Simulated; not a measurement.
# CuO2Ca2Br2, r2SCAN: a self-consistent calculation at fixed positions

Program: an electronic-structure code (development build), plane waves with its own PAW datasets. The cell is strained, with displaced atoms. It was generated, and needn't be a real material.

## Input

Lengths are in Å, energies in eV and positions fractional. Keys for the starting density, mixing and convergence are left out.

```yaml
crystal:
  lattice:
    - [0.022867, 3.863476, -0.082404]
    - [3.694949, 0.022867, -0.043938]
    - [1.956785, 2.126736, -9.164677]
  atoms:
    - { symbol: Cu, position: [0.951737, 0.994612, 0.015767], spin: 1.0 }
    - { symbol: O, position: [0.520384, 0.054817, 0.982947] }
    - { symbol: O, position: [0.938923, 0.514527, 0.004266] }
    - { symbol: Ca, position: [0.46474, 0.427101, 0.145872] }
    - { symbol: Ca, position: [0.603196, 0.599203, 0.812097] }
    - { symbol: Br, position: [0.142624, 0.173949, 0.645076] }
    - { symbol: Br, position: [0.802948, 0.867841, 0.352503] }
kpoints:
  mp_grid: { grid: [5, 5, 2], shift: [0.0, 0.5, 0.0] }
magnetization:
  spin_polarized: true
scf:
  occupations: { method: gaussian, width: 0.1175 }
hamiltonian:
  pseudopotentials: { kind: paw }
  xc: r2scan
basis:
  ecutwfc: 500
```

## Result

- Free energy: -17005.7485 eV per cell, -2429.3926 eV per atom (its zero depends on the PAW datasets)
- Energy extrapolated to zero smearing: -17005.7458 eV per cell
- Valence electrons: 65
- k-points at the start of the run: 26
- Spin: collinear, with every site's spin moment under 0.01 μB

Electrons near each atom are the smooth valence density's integral over a sphere (radii in Å: Cu 1.40, O 0.95, Ca 1.40, Br 1.40). The spheres may overlap, only waves up to 11 Å⁻¹ are summed, and the values aren't ionic charges.

| Atom | Electrons |
|---|---|
| Cu 1 | 19.71 |
| O 2 | 5.79 |
| O 3 | 5.84 |
| Ca 4 | 8.84 |
| Ca 5 | 8.47 |
| Br 6 | 6.12 |
| Br 7 | 6.10 |

Long-wave Fourier components of the smooth valence density, as its integral over the cell times exp(-iG·r), in electrons:

| h k l | d, Å | Re | Im |
|---|---|---|---|
| 0 0 1 | 9.094 | 31.1 | -0.26 |
| 0 0 2 | 4.547 | 17.3 | -4.33 |
| 1 0 1 | 3.809 | 7.58 | 6.65 |
| 1 0 0 | 3.745 | 6.88 | 10.5 |
| 0 1 1 | 3.636 | 6.51 | -2.43 |
| 0 1 0 | 3.604 | 8.66 | -0.43 |
| 1 0 2 | 3.319 | 9.17 | 1.54 |
| 1 0 -1 | 3.197 | 6.01 | 8.12 |
| 0 1 2 | 3.186 | 8.31 | -1.64 |
| 0 1 -1 | 3.124 | 8.11 | 0.99 |
| 0 0 3 | 3.031 | 17.8 | -7.49 |
| 1 0 3 | 2.704 | 26.3 | 2.89 |
| 1 1 1 | 2.684 | 19.8 | 2.21 |
| 1 -1 0 | 2.654 | 19.5 | 0.81 |

This state isn't known to be the ground state.
